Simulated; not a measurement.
# NiRh2Se4, ωPBEh: a self-consistent calculation at fixed positions

Program: an electronic-structure code (development build), plane waves with its own PAW datasets. The cell is strained, with displaced atoms. It was generated, and needn't be a real material.

## Input

Lengths are in Å, energies in eV and positions fractional. Keys for the starting density, mixing and convergence are left out.

```yaml
crystal:
  lattice:
    - [-0.002262, 3.579291, 0.034487]
    - [6.201327, -0.003894, 0.008333]
    - [-2.899786, 1.740259, -5.236438]
  atoms:
    - { symbol: Ni, position: [0.988953, 0.998439, 0.008872] }
    - { symbol: Rh, position: [0.275488, 0.716956, 0.444876] }
    - { symbol: Rh, position: [0.741773, 0.285134, 0.533067] }
    - { symbol: Se, position: [0.370166, 0.980013, 0.261549] }
    - { symbol: Se, position: [0.652228, 0.016293, 0.723746] }
    - { symbol: Se, position: [0.876875, 0.49501, 0.260931] }
    - { symbol: Se, position: [0.041502, 0.568617, 0.783928] }
kpoints:
  mp_grid: { grid: [4, 2, 2], shift: [0, 0, 0] }
magnetization:
  spin_polarized: false
scf:
  occupations: { method: fermi_dirac }
hamiltonian:
  pseudopotentials: { kind: paw }
  xc: wpbeh
basis:
  ecutwfc: 420
```

## Result

The hybrid ran on the mesh above. Its free energy and density were then corrected to a 5×4×4 mesh, by adding the change that a PBE run showed between the two meshes.

- Free energy: -40525.4973 eV per cell, -5789.3568 eV per atom (its zero depends on the PAW datasets)
- Valence electrons: 116
- k-points at the start of the run: 12
- Spin: not polarised

Electrons near each atom are the smooth valence density's integral over a sphere (radii in Å: Ni 1.38, Rh 1.40, Se 1.40). The spheres may overlap, only waves up to 11 Å⁻¹ are summed, and the values aren't ionic charges.

| Atom | Electrons |
|---|---|
| Ni 1 | 17.88 |
| Rh 2 | 16.95 |
| Rh 3 | 16.63 |
| Se 4 | 15.31 |
| Se 5 | 15.25 |
| Se 6 | 15.60 |
| Se 7 | 15.27 |

Long-wave Fourier components of the smooth valence density, as the integral over the cell of the density times exp(-iG·r), in electrons:

| h k l | d, Å | Re | Im |
|---|---|---|---|
| 0 1 0 | 5.426 | 11.2 | 5.88 |
| 0 1 -1 | 5.252 | 12.4 | 1.18 |
| 0 0 1 | 5.249 | -12.7 | -3.23 |
| 1 0 0 | 3.408 | 16.8 | 7.30 |
| 1 0 1 | 3.368 | 7.04 | 2.00 |
| 1 -1 1 | 3.100 | 15.0 | -1.39 |
| 0 2 -1 | 3.099 | 19.9 | 1.62 |
| 1 1 0 | 3.098 | 7.59 | -0.43 |
| 0 1 1 | 3.097 | 17.9 | 2.27 |
| 0 1 -2 | 3.000 | 21.8 | 4.03 |
| 0 2 0 | 2.713 | 31.6 | -6.06 |
| 1 -1 0 | 2.711 | -37.5 | -5.63 |
| 1 1 1 | 2.670 | -35.0 | 1.59 |
| 1 1 -1 | 2.666 | 24.1 | 4.81 |

This state isn't known to be the ground state. Spin polarisation was switched off, and a magnetic state may lie much lower.
